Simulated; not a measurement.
# Rb2Cr2Br6, PBE with spin-orbit coupling: a self-consistent calculation at fixed positions

Program: an electronic-structure code (development build), plane waves with its own PAW datasets. The cell is a known structure type with other elements put in, at an estimated volume. It was generated, and needn't be a real material.

## Input

Lengths are in Å, energies in eV and positions fractional. Keys for the starting density, mixing and convergence are left out.

```yaml
crystal:
  lattice:
    - [3.686057, 6.384438, 0.0]
    - [-3.686057, 6.384438, 0.0]
    - [0.0, 0.0, 6.3236]
  atoms:
    - { symbol: Rb, position: [0.3333, 0.3334, 0.75] }
    - { symbol: Rb, position: [0.6666, 0.6667, 0.25] }
    - { symbol: Cr, position: [0.0, 0.0, 0.0014] }
    - { symbol: Cr, position: [0.0, 0.0, 0.5014] }
    - { symbol: Br, position: [0.1572, 0.6856, 0.2772] }
    - { symbol: Br, position: [0.3144, 0.8428, 0.7772] }
    - { symbol: Br, position: [0.1572, 0.1572, 0.2772] }
    - { symbol: Br, position: [0.8428, 0.3144, 0.7772] }
    - { symbol: Br, position: [0.6856, 0.1572, 0.2772] }
    - { symbol: Br, position: [0.8428, 0.8428, 0.7772] }
kpoints:
  mp_grid: { grid: [3, 3, 3], shift: [0.0, 0.0, 0.5] }
magnetization:
  noncollinear: true
  spin_orbit: true
scf:
  occupations: { method: fermi_dirac }
hamiltonian:
  pseudopotentials: { kind: paw_fr }
  xc: pbe
basis:
  ecutwfc: 420
```

## Result

- Free energy: -30000.6959 eV per cell, -3000.0696 eV per atom (its zero depends on the PAW datasets)
- Energy extrapolated to zero smearing: -30000.4497 eV per cell
- Valence electrons: 88
- k-points at the start of the run: 10
- Spin: spinor wavefunctions, with every site's spin moment under 0.01 μB

Electrons near each atom are the smooth valence density's integral over a sphere (radii in Å: Rb 1.40, Cr 1.40, Br 1.40). The spheres may overlap, only waves up to 11 Å⁻¹ are summed, and the values aren't ionic charges.

| Atom | Electrons |
|---|---|
| Rb 1 | 7.43 |
| Rb 2 | 7.43 |
| Cr 3 | 13.28 |
| Cr 4 | 13.28 |
| Br 5 | 6.14 |
| Br 6 | 6.14 |
| Br 7 | 6.14 |
| Br 8 | 6.14 |
| Br 9 | 6.14 |
| Br 10 | 6.14 |

Long-wave Fourier components of the smooth valence density, as the integral over the cell of the density times exp(-iG·r), in electrons:

| h k l | d, Å | Re | Im |
|---|---|---|---|
| 1 0 0 | 6.384 | 26.2 | 0.00 |
| 0 1 0 | 6.384 | 26.2 | 0.00 |
| 1 1 0 | 6.384 | 26.2 | 0.00 |
| 1 0 1 | 4.493 | 3.44 | 1.24 |
| 1 0 -1 | 4.493 | -3.44 | 1.24 |
| 0 1 1 | 4.493 | 3.44 | 1.24 |
| 0 1 -1 | 4.493 | -3.44 | 1.24 |
| 1 1 1 | 4.493 | -3.44 | -1.24 |
| 1 1 -1 | 4.493 | 3.44 | -1.24 |
| 1 -1 0 | 3.686 | 23.7 | 0.01 |
| 2 1 0 | 3.686 | 23.7 | 0.00 |
| 1 2 0 | 3.686 | 23.7 | 0.00 |
| 2 0 0 | 3.192 | 5.58 | 0.00 |
| 0 2 0 | 3.192 | 5.58 | 0.00 |

A later search on this cell and these settings reached a state 255 meV per atom lower, so the state above isn't the ground state.
